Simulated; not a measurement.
# Sm2S2, PBE +U: a self-consistent calculation at fixed positions

Program: an electronic-structure code (development build), plane waves with its own PAW datasets. The cell matches entry 1537773 of the Crystallography Open Database, at 1.046 times its volume per atom.

## Input

Lengths are in Å, energies in eV and positions fractional. Keys for the starting density, mixing and convergence are left out.

```yaml
crystal:
  lattice:
    - [2.8929025, 2.8929025, 5.78580501]
    - [5.78580501, 2.8929025, 2.8929025]
    - [2.8929025, 5.78580501, 2.8929025]
  atoms:
    - { symbol: Sm, position: [0.25, 0.25, 0.25], spin: 5, spin_axis: [0.40825, 0.40825, 0.8165] }
    - { symbol: Sm, position: [0.75, 0.75, 0.75], spin: 5, spin_axis: [0.40825, 0.40825, 0.8165] }
    - { symbol: S, position: [0.0, 0.0, 0.0] }
    - { symbol: S, position: [0.5, 0.5, 0.5] }
kpoints:
  mp_grid: { grid: [5, 5, 5], shift: [0.0, 0.0, 0.0] }
magnetization:
  noncollinear: true
  spin_orbit: false
scf:
  occupations: { method: fermi_dirac }
hamiltonian:
  pseudopotentials: { kind: paw }
  xc: pbe
  hubbard:
    projectors: all-electron-ortho-atomic
    sites: [{ species: Sm, l: f, u_eff: 2.61 }]
basis:
  ecutwfc: 420
```

## Result

- Free energy: -18301.0164 eV per cell, -4575.2541 eV per atom (its zero depends on the PAW datasets)
- Energy extrapolated to zero smearing: -18300.9767 eV per cell
- Valence electrons: 44
- k-points at the start of the run: 39
- Spin: spinor wavefunctions
- Total spin moment of the cell: about (4.8, 4.8, 9.7) μB

Electrons near each atom are the smooth valence density's integral over a sphere (radii in Å: Sm 1.40, S 1.32). The spheres may overlap, only waves up to 11 Å⁻¹ are summed, and the values aren't ionic charges. The spin moments are the program's own, under a smooth weight round each atom that overlaps its neighbours', so an atom can show some of a neighbour's spin and they needn't add up to the total.

| Atom | Electrons | Spin moment (x, y, z), μB |
|---|---|---|
| Sm 1 | 13.82 | 2.21, 2.21, 4.42 |
| Sm 2 | 13.82 | 2.21, 2.21, 4.42 |
| S 3 | 5.44 | -0.01, -0.01, -0.02 |
| S 4 | 5.44 | -0.01, -0.01, -0.02 |

Eigenvalues of the Hubbard occupation matrices (spin and orbital together):

- Sm 1 4f: 0.00 0.00 0.00 0.00 0.00 0.00 0.01 0.01 0.87 0.97 0.97 0.98 0.98 0.99
- Sm 2 4f: 0.00 0.00 0.00 0.00 0.00 0.00 0.01 0.01 0.87 0.97 0.97 0.98 0.98 0.99

Long-wave Fourier components of the smooth valence density, as its integral over the cell times exp(-iG·r), in electrons:

| h k l | d, Å | Re | Im |
|---|---|---|---|
| 1 0 1 | 3.340 | -13.0 | 0.00 |
| 0 1 1 | 3.340 | -13.0 | 0.00 |
| 1 1 0 | 3.340 | -13.0 | 0.00 |
| 2 2 2 | 3.340 | -13.0 | 0.00 |
| 2 1 1 | 2.893 | 22.1 | 0.00 |
| 1 1 2 | 2.893 | 22.1 | 0.00 |
| 1 2 1 | 2.893 | 22.1 | 0.00 |
| 0 1 -1 | 2.046 | 12.6 | 0.00 |
| 1 0 -1 | 2.046 | 12.6 | 0.00 |
| 1 -1 0 | 2.046 | 12.6 | 0.00 |
| 3 2 3 | 2.046 | 12.6 | 0.00 |
| 2 3 3 | 2.046 | 12.6 | 0.00 |
| 3 3 2 | 2.046 | 12.6 | 0.00 |
| 0 0 2 | 1.744 | -7.43 | 0.00 |

This state isn't known to be the ground state. An open f shell has many self-consistent states, and a run often ends in a higher one.
